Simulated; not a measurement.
# Mn2Ge2O6Pt, PBE +U: a self-consistent calculation at fixed positions

Program: an electronic-structure code (development build), plane waves with its own PAW datasets. The cell is a crystal's, with a point defect. It was generated, and needn't be a real material.

## Input

Lengths are in Å, energies in eV and positions fractional. Keys for the starting density, mixing and convergence are left out.

```yaml
crystal:
  lattice:
    - [5.302218, 0.019186, -0.016337]
    - [-2.634493, 4.506947, 0.045517]
    - [-2.661125, 1.536982, 5.07168]
  atoms:
    - { symbol: Mn, position: [0.385309, 0.637768, 0.087186], spin: 4.5 }
    - { symbol: Mn, position: [0.633503, 0.309927, 0.927754], spin: -4.5 }
    - { symbol: Ge, position: [0.140967, 0.852507, 0.449009] }
    - { symbol: Ge, position: [0.84054, 0.151363, 0.518997] }
    - { symbol: O, position: [0.519319, 0.773458, 0.736963] }
    - { symbol: O, position: [0.191436, 0.063885, 0.721075] }
    - { symbol: O, position: [0.925492, 0.377305, 0.756486] }
    - { symbol: O, position: [0.475595, 0.223765, 0.29514] }
    - { symbol: O, position: [0.789731, 0.97505, 0.268473] }
    - { symbol: O, position: [0.043218, 0.55103, 0.265021] }
    - { symbol: Pt, position: [0.93318, 0.966384, 0.957828] }
kpoints:
  mp_grid: { grid: [4, 4, 4], shift: [0.5, 0.5, 0.5] }
magnetization:
  spin_polarized: true
scf:
  occupations: { method: fermi_dirac }
hamiltonian:
  pseudopotentials: { kind: paw }
  xc: pbe
  hubbard:
    projectors: all-electron-ortho-atomic
    sites:
      - { species: Mn, l: d, u_eff: 6.44 }
      - { species: O, l: p, u_eff: 5.69 }
total_charge: 2
basis:
  ecutwfc: 420
```

## Result

- Free energy: -32316.9920 eV per cell, -2937.9084 eV per atom (its zero depends on the PAW datasets)
- Energy extrapolated to zero smearing: -32316.9462 eV per cell
- Valence electrons: 110
- k-points at the start of the run: 32
- Spin: collinear
- Total spin moment of the cell: about 0.3 μB

Electrons near each atom are the smooth valence density's integral over a sphere (radii in Å: Mn 1.40, Ge 1.40, O 0.95, Pt 1.40). The spheres may overlap, only waves up to 11 Å⁻¹ are summed, and the values aren't ionic charges. The spin moments are the program's own, from other spheres that don't overlap.

| Atom | Electrons | Spin moment, μB |
|---|---|---|
| Mn 1 | 13.83 | 4.24 |
| Mn 2 | 13.96 | -4.12 |
| Ge 3 | 13.06 | -0.01 |
| Ge 4 | 14.01 | 0.00 |
| O 5 | 5.73 | 0.01 |
| O 6 | 5.74 | 0.09 |
| O 7 | 5.77 | 0.00 |
| O 8 | 5.72 | 0.01 |
| O 9 | 5.77 | 0.02 |
| O 10 | 5.68 | -0.01 |
| Pt 11 | 17.37 | 0.14 |

Long-wave Fourier components of the smooth valence density, as its integral over the cell times exp(-iG·r), in electrons:

| h k l | d, Å | Re | Im |
|---|---|---|---|
| 0 0 1 | 5.051 | 9.76 | 0.67 |
| 1 0 0 | 4.394 | 10.9 | 8.36 |
| 1 -1 -1 | 4.381 | 12.0 | 1.33 |
| 0 1 0 | 4.309 | 17.1 | -2.61 |
| 1 0 -1 | 3.919 | -5.72 | 3.14 |
| 0 1 1 | 3.907 | -1.29 | 6.78 |
| 1 -1 0 | 3.882 | -3.78 | 5.72 |
| 1 -1 -2 | 2.933 | -18.5 | 0.01 |
| 1 0 1 | 2.925 | -20.1 | 7.13 |
| 0 1 -1 | 2.879 | -19.9 | -2.39 |
| 2 -1 -1 | 2.651 | 30.2 | -2.83 |
| 1 1 0 | 2.626 | 36.7 | 6.68 |
| 1 -2 -1 | 2.610 | 32.6 | -9.05 |
| 0 1 2 | 2.536 | 18.1 | 7.93 |

This state isn't known to be the ground state.
